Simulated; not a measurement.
# S2CuSc, r2SCAN: a self-consistent calculation at fixed positions

Program: an electronic-structure code (development build), plane waves with its own PAW datasets. The cell matches entry 1527295 of the Crystallography Open Database, at 1.020 times its volume per atom.

## Input

Lengths are in Å, energies in eV and positions fractional. Keys for the starting density, mixing and convergence are left out.

```yaml
crystal:
  lattice:
    - [1.879264, 3.254978, 0.0]
    - [-1.879264, 3.254978, 0.0]
    - [0.0, 0.0, 6.139208]
  atoms:
    - { symbol: S, position: [0.3333, 0.3334, 0.776] }
    - { symbol: S, position: [0.6667, 0.6666, 0.2542] }
    - { symbol: Cu, position: [0.3333, 0.3334, 0.4126] }
    - { symbol: Sc, position: [0.0, 0.0, 0.0] }
kpoints:
  mp_grid: { grid: [6, 6, 3], shift: [0.0, 0.0, 0.0] }
magnetization:
  spin_polarized: false
scf:
  occupations: { method: fermi_dirac, width: 0.0154 }
  lower_state_search: "off"
hamiltonian:
  pseudopotentials: { kind: paw }
  xc: r2scan
basis:
  ecutwfc: 500
```

## Result

- Free energy: -10589.4091 eV per cell, -2647.3523 eV per atom (its zero depends on the PAW datasets)
- Energy extrapolated to zero smearing: -10589.4091 eV per cell
- Valence electrons: 42
- k-points at the start of the run: 34
- Spin: not polarised

Electrons near each atom are the smooth valence density's integral over a sphere (radii in Å: S 1.32, Cu 1.40, Sc 1.40). The spheres may overlap, only waves up to 11 Å⁻¹ are summed, and the values aren't ionic charges.

| Atom | Electrons |
|---|---|
| S 1 | 5.50 |
| S 2 | 5.52 |
| Cu 3 | 18.68 |
| Sc 4 | 9.47 |

Long-wave Fourier components of the smooth valence density, as its integral over the cell times exp(-iG·r), in electrons:

| h k l | d, Å | Re | Im |
|---|---|---|---|
| 0 0 1 | 6.139 | -5.14 | -9.19 |
| 0 1 0 | 3.255 | -3.93 | -13.0 |
| 1 0 0 | 3.255 | -3.92 | -13.0 |
| 1 1 0 | 3.255 | -3.92 | 13.0 |
| 0 0 2 | 3.070 | 7.73 | 14.2 |
| 0 1 1 | 2.876 | 9.68 | 13.9 |
| 0 1 -1 | 2.876 | 14.2 | 6.39 |
| 1 0 1 | 2.876 | 9.68 | 13.9 |
| 1 0 -1 | 2.876 | 14.2 | 6.40 |
| 1 1 1 | 2.876 | 14.2 | -6.40 |
| 1 1 -1 | 2.876 | 9.68 | -13.9 |
| 0 1 2 | 2.233 | 13.1 | -10.7 |
| 0 1 -2 | 2.233 | -6.87 | 0.81 |
| 1 0 2 | 2.233 | 13.1 | -10.7 |

This state isn't known to be the ground state.
